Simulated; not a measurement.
# AgF11RuZr2, PBE: a self-consistent calculation at fixed positions

Program: an electronic-structure code (development build), plane waves with its own PAW datasets. The cell is a known structure type with other elements put in, then strained and with its atoms displaced. It was generated, and needn't be a real material.

## Input

Lengths are in Å, energies in eV and positions fractional. Keys for the starting density, mixing and convergence are left out.

```yaml
crystal:
  lattice:
    - [4.619505, 3.403769, 0.055201]
    - [4.728601, -3.549694, -0.011201]
    - [3.352535, -0.119599, -6.923925]
  atoms:
    - { symbol: Ag, position: [0.0003, 0.008408, 0.999209] }
    - { symbol: F, position: [0.226298, 0.823319, 0.68144] }
    - { symbol: F, position: [0.201705, 0.755986, 0.313961] }
    - { symbol: F, position: [0.759587, 0.178437, 0.304763] }
    - { symbol: F, position: [0.805786, 0.222948, 0.689687] }
    - { symbol: Ru, position: [0.984517, 0.993516, 0.50198] }
    - { symbol: F, position: [0.274666, 0.288835, 0.875397] }
    - { symbol: F, position: [0.715753, 0.721793, 0.102538] }
    - { symbol: F, position: [0.35851, 0.647816, 0.997669] }
    - { symbol: F, position: [0.659839, 0.346452, 0.998231] }
    - { symbol: Zr, position: [0.503064, 0.491455, 0.758444] }
    - { symbol: Zr, position: [0.49999, 0.486569, 0.238333] }
    - { symbol: F, position: [0.273854, 0.257007, 0.343142] }
    - { symbol: F, position: [0.751337, 0.762862, 0.647985] }
    - { symbol: F, position: [0.495891, 0.496584, 0.495094] }
kpoints:
  mp_grid: { grid: [4, 4, 3], shift: [0.5, 0.0, 0.0] }
magnetization:
  spin_polarized: false
scf:
  occupations: { method: fermi_dirac }
  lower_state_search: "off"
hamiltonian:
  pseudopotentials: { kind: paw }
  xc: pbe
basis:
  ecutwfc: 420
```

## Result

- Free energy: -30739.2172 eV per cell, -2049.2811 eV per atom (its zero depends on the PAW datasets)
- Energy extrapolated to zero smearing: -30739.2136 eV per cell
- Valence electrons: 136
- k-points at the start of the run: 24
- Spin: not polarised

Electrons near each atom are the smooth valence density's integral over a sphere (radii in Å: Ag 1.40, F 0.96, Ru 1.40, Zr 1.40). The spheres may overlap, only waves up to 11 Å⁻¹ are summed, and the values aren't ionic charges.

| Atom | Electrons |
|---|---|
| Ag 1 | 17.78 |
| F 2 | 6.71 |
| F 3 | 6.72 |
| F 4 | 6.75 |
| F 5 | 6.73 |
| Ru 6 | 14.96 |
| F 7 | 6.79 |
| F 8 | 6.75 |
| F 9 | 6.78 |
| F 10 | 6.79 |
| Zr 11 | 10.54 |
| Zr 12 | 10.81 |
| F 13 | 6.75 |
| F 14 | 6.73 |
| F 15 | 6.82 |

Long-wave Fourier components of the smooth valence density, as its integral over the cell times exp(-iG·r), in electrons:

| h k l | d, Å | Re | Im |
|---|---|---|---|
| 0 0 1 | 6.939 | 3.30 | 0.50 |
| 0 1 0 | 5.416 | 2.31 | -1.60 |
| 1 0 0 | 5.311 | -0.13 | 1.67 |
| 0 1 1 | 5.043 | -5.40 | -0.32 |
| 1 0 1 | 4.863 | -4.20 | 2.36 |
| 1 1 1 | 4.585 | 4.26 | -4.91 |
| 1 1 0 | 4.216 | 61.2 | 4.32 |
| 1 0 -1 | 3.776 | -0.18 | -1.70 |
| 0 1 -1 | 3.769 | -1.91 | -2.73 |
| 1 1 2 | 3.527 | 5.74 | -2.62 |
| 1 -1 0 | 3.475 | 42.8 | 1.57 |
| 0 0 2 | 3.469 | 9.92 | -0.28 |
| 0 1 2 | 3.408 | 41.0 | 0.94 |
| 1 0 2 | 3.321 | 42.3 | 0.93 |

This state isn't known to be the ground state.
